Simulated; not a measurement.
# MnI2, a composed functional: a self-consistent calculation at fixed positions

Program: an electronic-structure code (development build), plane waves with its own PAW datasets. The cell matches entry 9009110 of the Crystallography Open Database, at 1.046 times its volume per atom.

## Input

Lengths are in Å, energies in eV and positions fractional. Keys for the starting density, mixing and convergence are left out.

```yaml
crystal:
  lattice:
    - [4.22313, 0.0, 0.0]
    - [-2.111565, 3.657343, 0.0]
    - [0.0, 0.0, 6.923498]
  atoms:
    - { symbol: Mn, position: [0.0, 0.0, 0.0] }
    - { symbol: I, position: [0.33333, 0.66667, 0.25] }
    - { symbol: I, position: [0.66667, 0.33333, 0.75] }
kpoints:
  mp_grid: { grid: [3, 3, 2], shift: [0, 0, 0] }
magnetization:
  spin_polarized: false
scf:
  occupations: { method: fermi_dirac }
hamiltonian:
  pseudopotentials: { kind: paw }
  xc:
    exchange: pbe
    correlation: pbe
    exx: [{ coeff: 0.339, omega: 0.567 }, { coeff: 0.03 }]
basis:
  ecutwfc: 420
```

## Result

The hybrid ran on the mesh above. Its free energy and density were then corrected to a 5×5×3 mesh, by adding the change that a PBE run showed between the two meshes.

- Free energy: -18933.3116 eV per cell, -6311.1039 eV per atom (its zero depends on the PAW datasets)
- Valence electrons: 49
- k-points at the start of the run: 6
- Spin: not polarised

Electrons near each atom are the smooth valence density's integral over a sphere (radii in Å: Mn 1.40, I 1.40). The spheres may overlap, only waves up to 11 Å⁻¹ are summed, and the values aren't ionic charges.

| Atom | Electrons |
|---|---|
| Mn 1 | 13.75 |
| I 2 | 15.05 |
| I 3 | 15.05 |

Long-wave Fourier components of the smooth valence density, as its integral over the cell times exp(-iG·r), in electrons:

| h k l | d, Å | Re | Im |
|---|---|---|---|
| 0 0 1 | 6.923 | 13.7 | 0.00 |
| 0 1 0 | 3.657 | -0.33 | 0.00 |
| 1 0 0 | 3.657 | -0.33 | 0.00 |
| 1 -1 0 | 3.657 | -0.33 | 0.00 |
| 0 0 2 | 3.462 | -11.5 | 0.00 |
| 0 1 1 | 3.234 | 29.3 | 0.00 |
| 0 1 -1 | 3.234 | -7.89 | 0.00 |
| 1 0 1 | 3.234 | -7.89 | 0.00 |
| 1 0 -1 | 3.234 | 29.3 | 0.00 |
| 1 -1 1 | 3.234 | 29.3 | 0.00 |
| 1 -1 -1 | 3.234 | -7.89 | 0.00 |
| 0 1 2 | 2.514 | 17.7 | 0.00 |
| 0 1 -2 | 2.514 | 17.7 | 0.00 |
| 1 0 2 | 2.514 | 17.7 | 0.00 |

This state isn't known to be the ground state.
